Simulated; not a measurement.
# NaCd4As3, r2SCANh: a self-consistent calculation at fixed positions

Program: an electronic-structure code (development build), plane waves with its own PAW datasets. The cell matches entry 4326071 of the Crystallography Open Database, at 1.047 times its volume per atom.

## Input

Lengths are in Å, energies in eV and positions fractional. Keys for the starting density, mixing and convergence are left out.

```yaml
crystal:
  lattice:
    - [2.261972, 3.917844, 0.0]
    - [-2.261972, 3.917844, 0.0]
    - [0.0, -2.611896, 11.401771]
  atoms:
    - { symbol: Na, position: [0.5, 0.5, 0.5] }
    - { symbol: Cd, position: [0.09568, 0.09568, 0.28704] }
    - { symbol: Cd, position: [0.90432, 0.90432, 0.71296] }
    - { symbol: Cd, position: [0.29908, 0.29908, 0.89724] }
    - { symbol: Cd, position: [0.70092, 0.70092, 0.10276] }
    - { symbol: As, position: [0.22053, 0.22053, 0.66159] }
    - { symbol: As, position: [0.77947, 0.77947, 0.33841] }
    - { symbol: As, position: [0.0, 0.0, 0.0] }
kpoints:
  mp_grid: { grid: [3, 3, 1], shift: [0, 0, 0] }
magnetization:
  spin_polarized: false
scf:
  occupations: { method: fermi_dirac }
hamiltonian:
  pseudopotentials: { kind: paw }
  xc: r2scanh
basis:
  ecutwfc: 500
```

## Result

The hybrid ran on the mesh above. Its free energy and density were then corrected to a 5×5×2 mesh, by adding the change that an r2SCAN run showed between the two meshes.

- Free energy: -49155.9338 eV per cell, -6144.4917 eV per atom (its zero depends on the PAW datasets)
- Valence electrons: 134
- k-points at the start of the run: 4
- Spin: not polarised

Electrons near each atom are the smooth valence density's integral over a sphere (radii in Å: Na 1.40, Cd 1.40, As 1.40). The spheres may overlap, only waves up to 11 Å⁻¹ are summed, and the values aren't ionic charges.

| Atom | Electrons |
|---|---|
| Na 1 | 8.21 |
| Cd 2 | 18.71 |
| Cd 3 | 18.71 |
| Cd 4 | 18.65 |
| Cd 5 | 18.65 |
| As 6 | 14.11 |
| As 7 | 14.11 |
| As 8 | 14.05 |

Long-wave Fourier components of the smooth valence density, as its integral over the cell times exp(-iG·r), in electrons:

| h k l | d, Å | Re | Im |
|---|---|---|---|
| 0 0 1 | 11.402 | 12.4 | 0.00 |
| 0 0 2 | 5.701 | -12.4 | 0.00 |
| 1 1 -1 | 3.892 | 24.9 | 0.00 |
| 0 1 0 | 3.892 | 24.9 | 0.00 |
| 1 0 0 | 3.892 | 24.9 | 0.00 |
| 1 1 0 | 3.819 | -16.8 | 0.00 |
| 0 1 -1 | 3.819 | -16.8 | 0.00 |
| 1 0 -1 | 3.819 | -16.8 | 0.00 |
| 0 0 3 | 3.801 | 36.2 | 0.00 |
| 1 1 -2 | 3.562 | 22.6 | 0.00 |
| 0 1 1 | 3.562 | 22.7 | 0.00 |
| 1 0 1 | 3.562 | 22.7 | 0.00 |
| 1 1 1 | 3.400 | -36.3 | 0.00 |
| 0 1 -2 | 3.400 | -36.3 | 0.00 |

This state isn't known to be the ground state.
